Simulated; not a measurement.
# Ta4Ni2, a composed functional: a self-consistent calculation at fixed positions

Program: an electronic-structure code (development build), plane waves with its own PAW datasets. The cell is strained, with displaced atoms. It was generated, and needn't be a real material.

## Input

Lengths are in Å, energies in eV and positions fractional. Keys for the starting density, mixing and convergence are left out.

```yaml
crystal:
  lattice:
    - [0.035946, -0.020863, 4.800109]
    - [3.11307, -3.159865, 2.436295]
    - [3.107276, 3.190016, -2.390433]
  atoms:
    - { symbol: Ta, position: [0.663879, 0.499519, 0.822546] }
    - { symbol: Ta, position: [0.165787, 0.182323, 0.507408] }
    - { symbol: Ta, position: [0.347701, 0.487903, 0.181472] }
    - { symbol: Ta, position: [0.837741, 0.818133, 0.49994] }
    - { symbol: Ni, position: [0.263799, 0.986702, 0.99775] }
    - { symbol: Ni, position: [0.750429, 0.000741, 0.006663] }
kpoints:
  mp_grid: { grid: [3, 2, 2], shift: [0, 0, 0] }
magnetization:
  spin_polarized: false
scf:
  occupations: { method: fermi_dirac }
hamiltonian:
  pseudopotentials: { kind: paw }
  xc:
    exchange: hjs_pbesol
    correlation: pbesol
    exx: { coeff: 0.304, omega: 0.19 }
basis:
  ecutwfc: 420
```

## Result

The hybrid ran on the mesh above. Its free energy and density were then corrected to a 5×4×4 mesh, by adding the change that a PBEsol run showed between the two meshes.

- Free energy: -51017.3636 eV per cell, -8502.8939 eV per atom (its zero depends on the PAW datasets)
- Valence electrons: 88
- k-points at the start of the run: 8
- Spin: not polarised

Electrons near each atom are the smooth valence density's integral over a sphere (radii in Å: Ta 1.40, Ni 1.38). The spheres may overlap, only waves up to 11 Å⁻¹ are summed, and the values aren't ionic charges.

| Atom | Electrons |
|---|---|
| Ta 1 | 11.19 |
| Ta 2 | 11.19 |
| Ta 3 | 11.19 |
| Ta 4 | 11.19 |
| Ni 5 | 18.34 |
| Ni 6 | 18.34 |

Long-wave Fourier components of the smooth valence density, as its integral over the cell times exp(-iG·r), in electrons:

| h k l | d, Å | Re | Im |
|---|---|---|---|
| 0 0 1 | 4.458 | 20.9 | -0.11 |
| 0 1 0 | 4.415 | 20.6 | 0.49 |
| 1 1 -1 | 3.840 | -0.87 | -0.06 |
| 1 1 0 | 3.828 | -0.82 | 0.15 |
| 1 0 0 | 3.808 | -1.77 | 0.29 |
| 1 0 -1 | 3.773 | -2.32 | -0.25 |
| 0 1 -1 | 3.164 | 16.5 | 1.09 |
| 0 1 1 | 3.110 | 16.1 | 0.68 |
| 1 2 -1 | 2.440 | 15.6 | 0.42 |
| 1 1 -2 | 2.440 | -16.0 | -0.47 |
| 1 0 1 | 2.438 | -14.7 | 0.66 |
| 1 1 1 | 2.430 | 15.9 | -0.31 |
| 1 2 0 | 2.424 | -12.9 | -0.03 |
| 1 0 -2 | 2.410 | 12.3 | 0.12 |

This state isn't known to be the ground state.
